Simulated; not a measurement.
# MoCrSe2, LDA with spin-orbit coupling: a self-consistent calculation at fixed positions

Program: an electronic-structure code (development build), plane waves with its own PAW datasets. The cell is a known structure type with other elements put in, then strained and with its atoms displaced. It was generated, and needn't be a real material.

## Input

Lengths are in Å, energies in eV and positions fractional. Keys for the starting density, mixing and convergence are left out.

```yaml
crystal:
  lattice:
    - [1.786733, 3.242355, -0.028873]
    - [-1.906131, 3.311289, -0.002363]
    - [-0.008491, -2.2174, 6.496311]
  atoms:
    - { symbol: Mo, position: [0.361255, 0.594527, 0.510239] }
    - { symbol: Cr, position: [0.029644, 0.954709, 0.990483] }
    - { symbol: Se, position: [0.231313, 0.227277, 0.795716] }
    - { symbol: Se, position: [0.915042, 0.659131, 0.226219] }
kpoints:
  mp_grid: { grid: [6, 6, 3], shift: [0.5, 0.5, 0.5] }
magnetization:
  noncollinear: true
  spin_orbit: true
scf:
  occupations: { method: gaussian, width: 0.0291 }
hamiltonian:
  pseudopotentials: { kind: paw_fr }
  xc: lda
basis:
  ecutwfc: 420
```

## Result

- Free energy: -18930.2878 eV per cell, -4732.5719 eV per atom (its zero depends on the PAW datasets)
- Energy extrapolated to zero smearing: -18930.2857 eV per cell
- Valence electrons: 60
- k-points at the start of the run: 54
- Spin: spinor wavefunctions, with every site's spin moment under 0.01 μB

Electrons near each atom are the smooth valence density's integral over a sphere (radii in Å: Mo 1.40, Cr 1.40, Se 1.40). The spheres may overlap, only waves up to 11 Å⁻¹ are summed, and the values aren't ionic charges.

| Atom | Electrons |
|---|---|
| Mo 1 | 12.66 |
| Cr 2 | 13.38 |
| Se 3 | 15.23 |
| Se 4 | 15.49 |

Long-wave Fourier components of the smooth valence density, as its integral over the cell times exp(-iG·r), in electrons:

| h k l | d, Å | Re | Im |
|---|---|---|---|
| 0 0 1 | 6.485 | 6.83 | 1.08 |
| 0 0 2 | 3.243 | -2.41 | 3.02 |
| 1 1 -1 | 3.235 | -10.5 | -1.99 |
| 0 1 0 | 3.227 | -1.89 | 5.74 |
| 1 0 0 | 3.116 | 15.3 | -13.4 |
| 1 1 0 | 3.094 | -3.44 | 5.33 |
| 0 1 -1 | 3.090 | -4.03 | -11.2 |
| 1 0 -1 | 3.026 | -0.40 | 9.88 |
| 1 1 -2 | 2.730 | 29.3 | 3.03 |
| 0 1 1 | 2.723 | 31.4 | 3.97 |
| 1 0 1 | 2.632 | 29.0 | -5.62 |
| 1 1 1 | 2.493 | 4.78 | -0.54 |
| 0 1 -2 | 2.492 | -1.12 | 2.19 |
| 1 0 -2 | 2.477 | -10.8 | -2.59 |

A later search on this cell and these settings reached a state 179 meV per atom lower, so the state above isn't the ground state.
